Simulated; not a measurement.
# Si4Cl8H4, PBE: a self-consistent calculation at fixed positions

Program: an electronic-structure code (development build), plane waves with its own PAW datasets. The cell is a known structure type with other elements put in, at an estimated volume. It was generated, and needn't be a real material.

## Input

Lengths are in Å, energies in eV and positions fractional. Keys for the starting density, mixing and convergence are left out.

```yaml
crystal:
  lattice:
    - [6.14352, 0.0, 0.0]
    - [3.07176, -5.909307, 0.0]
    - [0.601604, 0.0, -9.785682]
  atoms:
    - { symbol: Si, position: [0.32971, 0.73732, 0.42199] }
    - { symbol: Si, position: [0.93297, 0.73732, 0.07801] }
    - { symbol: Si, position: [0.67029, 0.26268, 0.57801] }
    - { symbol: Si, position: [0.06703, 0.26268, 0.92199] }
    - { symbol: Cl, position: [0.96452, 0.77844, 0.41871] }
    - { symbol: Cl, position: [0.25704, 0.77844, 0.08129] }
    - { symbol: Cl, position: [0.03548, 0.22156, 0.58129] }
    - { symbol: Cl, position: [0.74296, 0.22156, 0.91871] }
    - { symbol: Cl, position: [0.43754, 0.63738, 0.643] }
    - { symbol: Cl, position: [0.92508, 0.63738, 0.857] }
    - { symbol: Cl, position: [0.56246, 0.36262, 0.357] }
    - { symbol: Cl, position: [0.07492, 0.36262, 0.143] }
    - { symbol: H, position: [0.418, 0.88, 0.367] }
    - { symbol: H, position: [0.702, 0.88, 0.133] }
    - { symbol: H, position: [0.582, 0.12, 0.633] }
    - { symbol: H, position: [0.298, 0.12, 0.867] }
kpoints:
  mp_grid: { grid: [4, 3, 2], shift: [0.5, 0.0, 0.0] }
magnetization:
  spin_polarized: false
scf:
  occupations: { method: fermi_dirac }
  lower_state_search: "off"
hamiltonian:
  pseudopotentials: { kind: paw }
  xc: pbe
basis:
  ecutwfc: 420
```

## Result

- Free energy: -11243.6385 eV per cell, -702.7274 eV per atom (its zero depends on the PAW datasets)
- Energy extrapolated to zero smearing: -11243.4707 eV per cell
- Valence electrons: 76
- k-points at the start of the run: 12
- Spin: not polarised

Electrons near each atom are the smooth valence density's integral over a sphere (radii in Å: Si 1.40, Cl 1.28, H 0.66). The spheres may overlap, only waves up to 11 Å⁻¹ are summed, and the values aren't ionic charges.

| Atom | Electrons |
|---|---|
| Si 1 | 3.71 |
| Si 2 | 3.71 |
| Si 3 | 3.71 |
| Si 4 | 3.71 |
| Cl 5 | 6.24 |
| Cl 6 | 6.24 |
| Cl 7 | 6.24 |
| Cl 8 | 6.24 |
| Cl 9 | 6.25 |
| Cl 10 | 6.25 |
| Cl 11 | 6.25 |
| Cl 12 | 6.25 |
| H 13 | 0.76 |
| H 14 | 0.76 |
| H 15 | 0.76 |
| H 16 | 0.76 |

Long-wave Fourier components of the smooth valence density, as its integral over the cell times exp(-iG·r), in electrons:

| h k l | d, Å | Re | Im |
|---|---|---|---|
| 0 1 0 | 5.909 | -9.24 | 0.00 |
| 1 0 0 | 5.443 | 10.3 | 0.00 |
| 1 1 0 | 5.443 | 10.3 | 0.00 |
| 0 1 1 | 5.059 | 3.79 | 0.00 |
| 0 1 -1 | 5.059 | -3.79 | 0.00 |
| 0 0 2 | 4.893 | 11.2 | 0.00 |
| 1 0 1 | 4.871 | 3.67 | 0.00 |
| 1 1 1 | 4.871 | -3.67 | 0.00 |
| 1 0 -1 | 4.650 | 13.4 | 0.00 |
| 1 1 -1 | 4.650 | -13.4 | 0.00 |
| 0 1 2 | 3.769 | 3.73 | 0.00 |
| 0 1 -2 | 3.769 | 3.73 | 0.00 |
| 1 0 2 | 3.741 | -5.43 | 0.00 |
| 1 1 2 | 3.741 | -5.43 | 0.00 |

This state isn't known to be the ground state.
